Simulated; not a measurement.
# As2CaN2, a composed functional: a self-consistent calculation at fixed positions

Program: an electronic-structure code (development build), plane waves with its own PAW datasets. The cell is a known structure type with other elements put in, at an estimated volume. It was generated, and needn't be a real material.

## Input

Lengths are in Å, energies in eV and positions fractional. Keys for the starting density, mixing and convergence are left out.

```yaml
crystal:
  lattice:
    - [3.951297, 0.0, 0.0]
    - [-1.975649, 3.421926, 0.0]
    - [0.0, 0.0, 6.655116]
  atoms:
    - { symbol: As, position: [0.3333, 0.6667, 0.2583] }
    - { symbol: As, position: [0.6667, 0.3333, 0.7417] }
    - { symbol: Ca, position: [0.0, 0.0, 0.0] }
    - { symbol: "N", position: [0.3333, 0.6667, 0.6303] }
    - { symbol: "N", position: [0.6667, 0.3333, 0.3697] }
kpoints:
  mp_grid: { grid: [5, 5, 3], shift: [0.0, 0.0, 0.0] }
magnetization:
  spin_polarized: false
scf:
  occupations: { method: fermi_dirac }
  lower_state_search: "off"
hamiltonian:
  pseudopotentials: { kind: paw }
  xc: { exchange: slater, correlation: pbe }
basis:
  ecutwfc: 420
```

## Result

- Free energy: -11954.6161 eV per cell, -2390.9232 eV per atom (its zero depends on the PAW datasets)
- Energy extrapolated to zero smearing: -11954.5638 eV per cell
- Valence electrons: 50
- k-points at the start of the run: 24
- Spin: not polarised

Electrons near each atom are the smooth valence density's integral over a sphere (radii in Å: As 1.40, Ca 1.40, N 1.02). The spheres may overlap, only waves up to 11 Å⁻¹ are summed, and the values aren't ionic charges.

| Atom | Electrons |
|---|---|
| As 1 | 13.77 |
| As 2 | 13.77 |
| Ca 3 | 8.60 |
| N 4 | 4.29 |
| N 5 | 4.29 |

Long-wave Fourier components of the smooth valence density, as its integral over the cell times exp(-iG·r), in electrons:

| h k l | d, Å | Re | Im |
|---|---|---|---|
| 0 0 1 | 6.655 | 0.83 | 0.00 |
| 1 0 0 | 3.422 | -8.18 | 0.00 |
| 0 1 0 | 3.422 | -8.18 | 0.00 |
| 1 -1 0 | 3.422 | -8.19 | 0.00 |
| 0 0 2 | 3.328 | -15.4 | 0.00 |
| 0 1 1 | 3.043 | 21.5 | 0.00 |
| 0 1 -1 | 3.043 | -4.86 | 0.00 |
| 1 0 1 | 3.043 | -4.86 | 0.00 |
| 1 0 -1 | 3.043 | 21.5 | 0.00 |
| 1 -1 1 | 3.043 | 21.5 | 0.00 |
| 1 -1 -1 | 3.043 | -4.86 | 0.00 |
| 0 1 2 | 2.386 | 16.0 | 0.00 |
| 0 1 -2 | 2.386 | 10.1 | 0.00 |
| 1 0 2 | 2.386 | 10.1 | 0.00 |

This state isn't known to be the ground state.
